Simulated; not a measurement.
# Ge4Ce2, PBE: a self-consistent calculation at fixed positions

Program: an electronic-structure code (development build), plane waves with its own PAW datasets. The cell matches entry 1529991 of the Crystallography Open Database, at 0.981 times its volume per atom.

## Input

Lengths are in Å, energies in eV and positions fractional. Keys for the starting density, mixing and convergence are left out.

```yaml
crystal:
  lattice:
    - [-2.09171856, 2.09171856, 7.04625954]
    - [2.09171856, -2.09171856, 7.04625954]
    - [2.09171856, 2.09171856, -7.04625954]
  atoms:
    - { symbol: Ge, position: [0.415, 0.415, 0.0] }
    - { symbol: Ge, position: [0.165, 0.665, 0.5] }
    - { symbol: Ge, position: [0.335, 0.835, 0.5] }
    - { symbol: Ge, position: [0.585, 0.585, 0.0] }
    - { symbol: Ce, position: [0.0, 0.0, 0.0] }
    - { symbol: Ce, position: [0.75, 0.25, 0.5] }
kpoints:
  mp_grid: { grid: [5, 5, 6], shift: [0.0, 0.0, 0.0] }
magnetization:
  spin_polarized: true
scf:
  occupations: { method: methfessel_paxton, width: 0.2286 }
hamiltonian:
  pseudopotentials: { kind: paw }
  xc: pbe
basis:
  ecutwfc: 420
```

## Result

- Free energy: -30334.0401 eV per cell, -5055.6734 eV per atom (its zero depends on the PAW datasets)
- Energy extrapolated to zero smearing: -30334.0596 eV per cell
- Valence electrons: 80
- k-points at the start of the run: 48
- Spin: collinear
- Total spin moment of the cell: about 0.8 μB

Electrons near each atom are the smooth valence density's integral over a sphere (radii in Å: Ge 1.40, Ce 1.40). The spheres may overlap, only waves up to 11 Å⁻¹ are summed, and the values aren't ionic charges. The spin moments are the program's own, from other spheres that don't overlap.

| Atom | Electrons | Spin moment, μB |
|---|---|---|
| Ge 1 | 13.35 | 0.00 |
| Ge 2 | 13.35 | 0.00 |
| Ge 3 | 13.35 | 0.00 |
| Ge 4 | 13.35 | 0.00 |
| Ce 5 | 9.42 | 0.33 |
| Ce 6 | 9.42 | 0.33 |

Long-wave Fourier components of the smooth valence density, as its integral over the cell times exp(-iG·r), in electrons:

| h k l | d, Å | Re | Im |
|---|---|---|---|
| 1 0 -1 | 4.011 | -12.4 | 12.4 |
| 0 1 0 | 4.011 | -12.4 | 12.4 |
| 0 1 -1 | 4.011 | -12.4 | -12.4 |
| 1 0 0 | 4.011 | -12.4 | -12.4 |
| 2 2 -2 | 3.523 | -11.0 | 0.00 |
| 1 2 -2 | 3.124 | 5.44 | -5.44 |
| 1 2 -1 | 3.124 | 5.44 | 5.44 |
| 2 1 -2 | 3.124 | 5.44 | 5.44 |
| 2 1 -1 | 3.124 | 5.44 | -5.44 |
| 1 1 -2 | 2.728 | 25.1 | 0.00 |
| 2 0 -1 | 2.728 | 25.1 | 0.00 |
| 0 2 -1 | 2.728 | 25.1 | 0.00 |
| 1 1 0 | 2.728 | 25.1 | 0.00 |
| 3 2 -3 | 2.337 | 17.3 | -17.3 |

This state isn't known to be the ground state. An open f shell has many self-consistent states, and a run often ends in a higher one.
